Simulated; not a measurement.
# Sb4Br4Se4, a composed functional: a self-consistent calculation at fixed positions

Program: an electronic-structure code (development build), plane waves with its own PAW datasets. The cell is a known structure type with other elements put in, then strained and with its atoms displaced. It was generated, and needn't be a real material.

## Input

Lengths are in Å, energies in eV and positions fractional. Keys for the starting density, mixing and convergence are left out.

```yaml
crystal:
  lattice:
    - [8.576222, 0.068088, -0.10211]
    - [0.0807, 9.949867, 0.133219]
    - [-0.049077, 0.054023, 4.131583]
  atoms:
    - { symbol: Sb, position: [0.091093, 0.14085, 0.225072] }
    - { symbol: Sb, position: [0.858127, 0.900066, 0.754047] }
    - { symbol: Sb, position: [0.632389, 0.381624, 0.275898] }
    - { symbol: Sb, position: [0.417547, 0.633003, 0.797504] }
    - { symbol: Br, position: [0.529785, 0.809932, 0.179719] }
    - { symbol: Br, position: [0.522308, 0.150101, 0.788163] }
    - { symbol: Br, position: [0.010518, 0.673501, 0.271301] }
    - { symbol: Br, position: [0.994725, 0.33989, 0.701824] }
    - { symbol: Se, position: [0.827158, 0.054608, 0.26815] }
    - { symbol: Se, position: [0.20043, 0.943412, 0.749582] }
    - { symbol: Se, position: [0.341089, 0.466087, 0.212761] }
    - { symbol: Se, position: [0.682917, 0.525887, 0.630055] }
kpoints:
  mp_grid: { grid: [2, 2, 4], shift: [0.5, 0.5, 0.5] }
magnetization:
  spin_polarized: false
scf:
  occupations: { method: fermi_dirac }
  lower_state_search: "off"
hamiltonian:
  pseudopotentials: { kind: paw }
  xc:
    exchange: { pbe: { weight: 1.0, kappa: 1.271, mu: 0.12 } }
    correlation: lyp
basis:
  ecutwfc: 420
```

## Result

- Free energy: -58159.1976 eV per cell, -4846.5998 eV per atom (its zero depends on the PAW datasets)
- Energy extrapolated to zero smearing: -58159.1940 eV per cell
- Valence electrons: 152
- k-points at the start of the run: 8
- Spin: not polarised

Electrons near each atom are the smooth valence density's integral over a sphere (radii in Å: Sb 1.40, Br 1.40, Se 1.40). The spheres may overlap, only waves up to 11 Å⁻¹ are summed, and the values aren't ionic charges.

| Atom | Electrons |
|---|---|
| Sb 1 | 12.93 |
| Sb 2 | 12.91 |
| Sb 3 | 13.33 |
| Sb 4 | 13.08 |
| Br 5 | 6.08 |
| Br 6 | 5.98 |
| Br 7 | 5.96 |
| Br 8 | 6.01 |
| Se 9 | 15.21 |
| Se 10 | 14.74 |
| Se 11 | 15.06 |
| Se 12 | 15.43 |

Long-wave Fourier components of the smooth valence density, as its integral over the cell times exp(-iG·r), in electrons:

| h k l | d, Å | Re | Im |
|---|---|---|---|
| 0 1 0 | 9.946 | -1.10 | -1.23 |
| 1 0 0 | 8.573 | -3.51 | 8.41 |
| 1 1 0 | 6.548 | 44.7 | -6.50 |
| 1 -1 0 | 6.441 | 35.6 | 6.12 |
| 0 2 0 | 4.973 | 36.9 | 0.15 |
| 1 2 0 | 4.333 | -7.45 | 4.00 |
| 2 0 0 | 4.287 | -7.25 | 1.19 |
| 1 -2 0 | 4.271 | 1.33 | 6.26 |
| 0 0 1 | 4.130 | -2.86 | -3.10 |
| 2 1 0 | 3.961 | -21.6 | 2.79 |
| 2 -1 0 | 3.913 | 11.0 | 4.53 |
| 0 1 1 | 3.851 | -20.6 | 8.56 |
| 0 1 -1 | 3.778 | 33.9 | -4.35 |
| 1 0 -1 | 3.756 | -5.97 | -10.8 |

This state isn't known to be the ground state.
